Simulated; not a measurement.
# Sn, PBEsol: a self-consistent calculation at fixed positions

Program: an electronic-structure code (development build), plane waves with its own PAW datasets. The system is an isolated atom, molecule or cluster in a periodic box.

## Input

Lengths are in Å, energies in eV and positions fractional. Keys for the starting density, mixing and convergence are left out.

```yaml
crystal:
  lattice:
    - [9.930183, 0.0, 0.0]
    - [0.0, 10.217236, 0.0]
    - [0.0, 0.0, 10.178068]
  atoms:
    - { symbol: Sn, position: [0.5, 0.5, 0.5], spin: 2.0 }
kpoints:
  mp_grid: { grid: [1, 1, 1], shift: [0.0, 0.0, 0.0] }
magnetization:
  spin_polarized: true
scf:
  occupations: { method: fermi_dirac }
hamiltonian:
  pseudopotentials: { kind: paw }
  xc: pbesol
basis:
  ecutwfc: 420
```

## Result

- Free energy: -5946.3958 eV per cell, -5946.3958 eV per atom (its zero depends on the PAW datasets)
- Energy extrapolated to zero smearing: -5946.3003 eV per cell
- Valence electrons: 14
- k-points at the start of the run: 1
- Spin: collinear
- Total spin moment of the cell: about 2.0 μB

Electrons near each atom are the smooth valence density's integral over a sphere (radii in Å: Sn 1.40). The spheres may overlap, only waves up to 11 Å⁻¹ are summed, and the values aren't ionic charges. The spin moments are the program's own, from other spheres that don't overlap.

| Atom | Electrons | Spin moment, μB |
|---|---|---|
| Sn 1 | 11.98 | 2.00 |

Long-wave Fourier components of the smooth valence density, as its integral over the cell times exp(-iG·r), in electrons:

| h k l | d, Å | Re | Im |
|---|---|---|---|
| 0 1 0 | 10.217 | -13.2 | 0.00 |
| 0 0 1 | 10.178 | -13.2 | 0.00 |
| 1 0 0 | 9.930 | -13.1 | 0.00 |
| 0 1 1 | 7.211 | 12.4 | 0.00 |
| 0 1 -1 | 7.211 | 12.4 | 0.00 |
| 1 1 0 | 7.121 | 12.4 | 0.00 |
| 1 -1 0 | 7.121 | 12.4 | 0.00 |
| 1 0 1 | 7.108 | 12.4 | 0.00 |
| 1 0 -1 | 7.108 | 12.4 | 0.00 |
| 1 1 1 | 5.835 | -11.7 | 0.00 |
| 1 1 -1 | 5.835 | -11.7 | 0.00 |
| 1 -1 1 | 5.835 | -11.7 | 0.00 |
| 1 -1 -1 | 5.835 | -11.7 | 0.00 |
| 0 2 0 | 5.109 | 11.2 | 0.00 |

This state isn't known to be the ground state.
